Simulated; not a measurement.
# AsLa, PBE0 with spin-orbit coupling: a self-consistent calculation at fixed positions

Program: an electronic-structure code (development build), plane waves with its own PAW datasets. The cell matches entry 1533503 of the Crystallography Open Database, at 1.047 times its volume per atom.

## Input

Lengths are in Å, energies in eV and positions fractional. Keys for the starting density, mixing and convergence are left out.

```yaml
crystal:
  lattice:
    - [3.680949, 0.0, 0.0]
    - [0.0, 3.680949, 0.0]
    - [0.0, 0.0, 3.107228]
  atoms:
    - { symbol: As, position: [0.5, 0.5, 0.5] }
    - { symbol: La, position: [0.0, 0.0, 0.0] }
kpoints:
  mp_grid: { grid: [3, 3, 4], shift: [0, 0, 0] }
magnetization:
  noncollinear: true
  spin_orbit: true
scf:
  occupations: { method: fermi_dirac, width: 0.0744 }
hamiltonian:
  pseudopotentials: { kind: paw_fr }
  xc: pbe0
basis:
  ecutwfc: 420
```

## Result

The hybrid ran on the mesh above. Its free energy and density were then corrected to a 5×5×6 mesh, by adding the change that a PBE run showed between the two meshes.

- Free energy: -11110.5285 eV per cell, -5555.2643 eV per atom (its zero depends on the PAW datasets)
- Valence electrons: 26
- k-points at the start of the run: 9
- Spin: spinor wavefunctions, with every site's spin moment under 0.01 μB

Electrons near each atom are the smooth valence density's integral over a sphere (radii in Å: As 1.40, La 1.40). The spheres may overlap, only waves up to 11 Å⁻¹ are summed, and the values aren't ionic charges.

| Atom | Electrons |
|---|---|
| As 1 | 14.32 |
| La 2 | 8.42 |

Long-wave Fourier components of the smooth valence density, as its integral over the cell times exp(-iG·r), in electrons:

| h k l | d, Å | Re | Im |
|---|---|---|---|
| 0 1 0 | 3.681 | -5.95 | 0.00 |
| 1 0 0 | 3.681 | -5.95 | 0.00 |
| 0 0 1 | 3.107 | -6.26 | 0.00 |
| 1 1 0 | 2.603 | 12.1 | 0.00 |
| 1 -1 0 | 2.603 | 12.1 | 0.00 |
| 0 1 1 | 2.374 | 10.8 | 0.00 |
| 0 1 -1 | 2.374 | 10.8 | 0.00 |
| 1 0 1 | 2.374 | 10.8 | 0.00 |
| 1 0 -1 | 2.374 | 10.8 | 0.00 |
| 1 1 1 | 1.995 | -5.67 | 0.00 |
| 1 1 -1 | 1.995 | -5.67 | 0.00 |
| 1 -1 1 | 1.995 | -5.67 | 0.00 |
| 1 -1 -1 | 1.995 | -5.67 | 0.00 |
| 0 2 0 | 1.841 | 7.38 | 0.00 |

This state isn't known to be the ground state.
